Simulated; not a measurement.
# Pb2S2Ni3, PBEsol: a self-consistent calculation at fixed positions

Program: an electronic-structure code (development build), plane waves with its own PAW datasets. The cell is a known structure type with other elements put in, at an estimated volume. It was generated, and needn't be a real material.

## Input

Lengths are in Å, energies in eV and positions fractional. Keys for the starting density, mixing and convergence are left out.

```yaml
crystal:
  lattice:
    - [5.50720929, 0.0, 0.0]
    - [2.69681059, 4.80172734, 0.0]
    - [2.69681059, 1.578411, 4.53488667]
  atoms:
    - { symbol: Pb, position: [0.5, 0.5, 0.5] }
    - { symbol: S, position: [0.215, 0.215, 0.215] }
    - { symbol: S, position: [0.785, 0.785, 0.785] }
    - { symbol: Pb, position: [0.0, 0.0, 0.0] }
    - { symbol: Ni, position: [0.0, 0.5, 0.5], spin: 2, spin_axis: [-0.40961, -0.89974, 0.15064] }
    - { symbol: Ni, position: [0.5, 0.0, 0.5], spin: 2, spin_axis: [-0.33337, 0.03378, -0.94219] }
    - { symbol: Ni, position: [0.5, 0.5, 0.0], spin: 2, spin_axis: [0.03977, 0.95027, -0.30889] }
kpoints:
  mp_grid: { grid: [4, 4, 4], shift: [0.0, 0.0, 0.0] }
magnetization:
  noncollinear: true
  spin_orbit: false
scf:
  occupations: { method: fermi_dirac }
hamiltonian:
  pseudopotentials: { kind: paw }
  xc: pbesol
total_charge: -1
basis:
  ecutwfc: 420
```

## Result

- Free energy: -42683.8326 eV per cell, -6097.6904 eV per atom (its zero depends on the PAW datasets)
- Energy extrapolated to zero smearing: -42683.8042 eV per cell
- Valence electrons: 95
- k-points at the start of the run: 36
- Spin: spinor wavefunctions, with every site's spin moment under 0.01 μB

Electrons near each atom are the smooth valence density's integral over a sphere (radii in Å: Pb 1.40, S 1.32, Ni 1.38). The spheres may overlap, only waves up to 11 Å⁻¹ are summed, and the values aren't ionic charges.

| Atom | Electrons |
|---|---|
| Pb 1 | 12.15 |
| S 2 | 5.49 |
| S 3 | 5.49 |
| Pb 4 | 12.14 |
| Ni 5 | 17.94 |
| Ni 6 | 17.94 |
| Ni 7 | 17.94 |

Long-wave Fourier components of the smooth valence density, as its integral over the cell times exp(-iG·r), in electrons:

| h k l | d, Å | Re | Im |
|---|---|---|---|
| 0 1 0 | 4.535 | -14.0 | 0.00 |
| 0 0 1 | 4.535 | -14.0 | 0.00 |
| 1 0 0 | 4.535 | -14.0 | 0.00 |
| 1 1 1 | 4.473 | 42.2 | 0.00 |
| 1 1 0 | 3.914 | -3.02 | 0.00 |
| 1 0 1 | 3.914 | -3.02 | 0.00 |
| 0 1 1 | 3.914 | -3.02 | 0.00 |
| 0 1 -1 | 2.782 | 5.06 | 0.00 |
| 1 -1 0 | 2.782 | 5.06 | 0.00 |
| 1 0 -1 | 2.782 | 5.06 | 0.00 |
| 1 2 1 | 2.753 | 3.30 | 0.00 |
| 1 1 2 | 2.753 | 3.30 | 0.00 |
| 2 1 1 | 2.753 | 3.30 | 0.00 |
| 1 -1 1 | 2.371 | 36.4 | 0.00 |

This state isn't known to be the ground state.
